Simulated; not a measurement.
# Cs3Se4Mn2, r2SCAN: a self-consistent calculation at fixed positions

Program: an electronic-structure code (development build), plane waves with its own PAW datasets. The cell is a crystal's, with a point defect. It was generated, and needn't be a real material.

## Input

Lengths are in Å, energies in eV and positions fractional. Keys for the starting density, mixing and convergence are left out.

```yaml
crystal:
  lattice:
    - [-0.218104, 0.078734, 6.918857]
    - [7.679616, -0.118637, -0.243915]
    - [3.838235, 6.984189, -3.499281]
  atoms:
    - { symbol: Cs, position: [0.167226, 0.196809, 0.289085] }
    - { symbol: Cs, position: [0.850908, 0.782312, 0.711613] }
    - { symbol: Cs, position: [0.665773, 0.607081, 0.281024] }
    - { symbol: Se, position: [0.887706, 0.318074, 0.757747] }
    - { symbol: Se, position: [0.140701, 0.714633, 0.19146] }
    - { symbol: Se, position: [0.555048, 0.132239, 0.197523] }
    - { symbol: Se, position: [0.384774, 0.943075, 0.774002] }
    - { symbol: Mn, position: [0.222899, 0.030445, 0.973973] }
    - { symbol: Mn, position: [0.726017, 0.020744, 0.959468] }
kpoints:
  mp_grid: { grid: [3, 3, 3], shift: [0.5, 0.5, 0.0] }
magnetization:
  spin_polarized: false
scf:
  occupations: { method: fermi_dirac, width: 0.1082 }
  lower_state_search: "off"
hamiltonian:
  pseudopotentials: { kind: paw }
  xc: r2scan
basis:
  ecutwfc: 500
```

## Result

- Free energy: -46779.4930 eV per cell, -5197.7214 eV per atom (its zero depends on the PAW datasets)
- Energy extrapolated to zero smearing: -46779.2996 eV per cell
- Valence electrons: 121
- k-points at the start of the run: 14
- Spin: not polarised

Electrons near each atom are the smooth valence density's integral over a sphere (radii in Å: Cs 1.40, Se 1.40, Mn 1.40). The spheres may overlap, only waves up to 11 Å⁻¹ are summed, and the values aren't ionic charges.

| Atom | Electrons |
|---|---|
| Cs 1 | 6.70 |
| Cs 2 | 6.69 |
| Cs 3 | 6.70 |
| Se 4 | 14.92 |
| Se 5 | 14.94 |
| Se 6 | 14.90 |
| Se 7 | 14.97 |
| Mn 8 | 13.96 |
| Mn 9 | 13.89 |

Long-wave Fourier components of the smooth valence density, as its integral over the cell times exp(-iG·r), in electrons:

| h k l | d, Å | Re | Im |
|---|---|---|---|
| 0 0 1 | 7.079 | 35.4 | 0.34 |
| 0 1 0 | 6.827 | 39.8 | -4.62 |
| 0 1 1 | 6.658 | 34.0 | 7.79 |
| 1 0 0 | 6.261 | -0.23 | -1.19 |
| 1 0 -1 | 6.156 | 9.06 | -13.0 |
| 1 -1 -1 | 5.299 | -1.04 | 4.18 |
| 1 1 0 | 4.979 | -8.48 | -7.48 |
| 1 -1 0 | 4.320 | -32.5 | -13.8 |
| 1 -1 -2 | 4.168 | 39.3 | -1.60 |
| 1 1 -1 | 4.080 | -30.0 | 10.6 |
| 0 1 -1 | 4.074 | 21.6 | -11.6 |
| 1 1 1 | 4.065 | 33.4 | 1.33 |
| 0 1 2 | 3.966 | 18.3 | 7.26 |
| 1 0 1 | 3.936 | -12.0 | 2.75 |

This state isn't known to be the ground state.
